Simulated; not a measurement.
# Tm4Ni4Sn4, r2SCAN: a self-consistent calculation at fixed positions

Program: an electronic-structure code (development build), plane waves with its own PAW datasets. The cell is a known structure type with other elements put in, at an estimated volume. It was generated, and needn't be a real material.

## Input

Lengths are in Å, energies in eV and positions fractional. Keys for the starting density, mixing and convergence are left out.

```yaml
crystal:
  lattice:
    - [7.281453, 0.0, 0.0]
    - [0.0, 7.353862, 0.0]
    - [0.0, 0.0, 4.441956]
  atoms:
    - { symbol: Tm, position: [0.48165, 0.19701, 0.75] }
    - { symbol: Tm, position: [0.51835, 0.80299, 0.25] }
    - { symbol: Tm, position: [0.01835, 0.69701, 0.25] }
    - { symbol: Tm, position: [0.98165, 0.30299, 0.75] }
    - { symbol: Ni, position: [0.6892, 0.5821, 0.7479] }
    - { symbol: Ni, position: [0.3108, 0.4179, 0.2479] }
    - { symbol: Ni, position: [0.8108, 0.0821, 0.2479] }
    - { symbol: Ni, position: [0.1892, 0.9179, 0.7479] }
    - { symbol: Sn, position: [0.81428, 0.90024, 0.7567] }
    - { symbol: Sn, position: [0.18572, 0.09976, 0.2567] }
    - { symbol: Sn, position: [0.68572, 0.40024, 0.2567] }
    - { symbol: Sn, position: [0.31428, 0.59976, 0.7567] }
kpoints:
  mp_grid: { grid: [3, 3, 4], shift: [0.5, 0.0, 0.0] }
magnetization:
  spin_polarized: false
scf:
  occupations: { method: fermi_dirac, width: 0.1056 }
  lower_state_search: standard
hamiltonian:
  pseudopotentials: { kind: paw }
  xc: r2scan
basis:
  ecutwfc: 500
```

## Result

- Free energy: -99230.8636 eV per cell, -8269.2386 eV per atom (its zero depends on the PAW datasets)
- Energy extrapolated to zero smearing: -99230.1259 eV per cell
- Valence electrons: 220
- k-points at the start of the run: 12
- Spin: not polarised

Electrons near each atom are the smooth valence density's integral over a sphere (radii in Å: Tm 1.40, Ni 1.38, Sn 1.40). The spheres may overlap, only waves up to 11 Å⁻¹ are summed, and the values aren't ionic charges.

| Atom | Electrons |
|---|---|
| Tm 1 | 20.90 |
| Tm 2 | 20.90 |
| Tm 3 | 20.90 |
| Tm 4 | 20.90 |
| Ni 5 | 17.75 |
| Ni 6 | 17.75 |
| Ni 7 | 17.75 |
| Ni 8 | 17.75 |
| Sn 9 | 12.55 |
| Sn 10 | 12.55 |
| Sn 11 | 12.55 |
| Sn 12 | 12.55 |

Long-wave Fourier components of the smooth valence density, as its integral over the cell times exp(-iG·r), in electrons:

| h k l | d, Å | Re | Im |
|---|---|---|---|
| 1 1 0 | 5.174 | 10.1 | 0.00 |
| 1 -1 0 | 5.174 | 10.1 | 0.00 |
| 0 1 1 | 3.802 | 14.4 | 0.58 |
| 0 1 -1 | 3.802 | -14.4 | 0.58 |
| 0 2 0 | 3.677 | -12.7 | 0.00 |
| 2 0 0 | 3.641 | -1.62 | 0.00 |
| 1 1 1 | 3.370 | 22.3 | 1.75 |
| 1 1 -1 | 3.370 | -22.3 | 1.75 |
| 1 -1 1 | 3.370 | 22.3 | 1.75 |
| 1 -1 -1 | 3.370 | -22.3 | 1.75 |
| 1 2 0 | 3.282 | 9.88 | 0.00 |
| 1 -2 0 | 3.282 | -9.88 | 0.00 |
| 2 1 0 | 3.263 | 18.8 | 0.00 |
| 2 -1 0 | 3.263 | -18.8 | 0.00 |

This state isn't known to be the ground state.
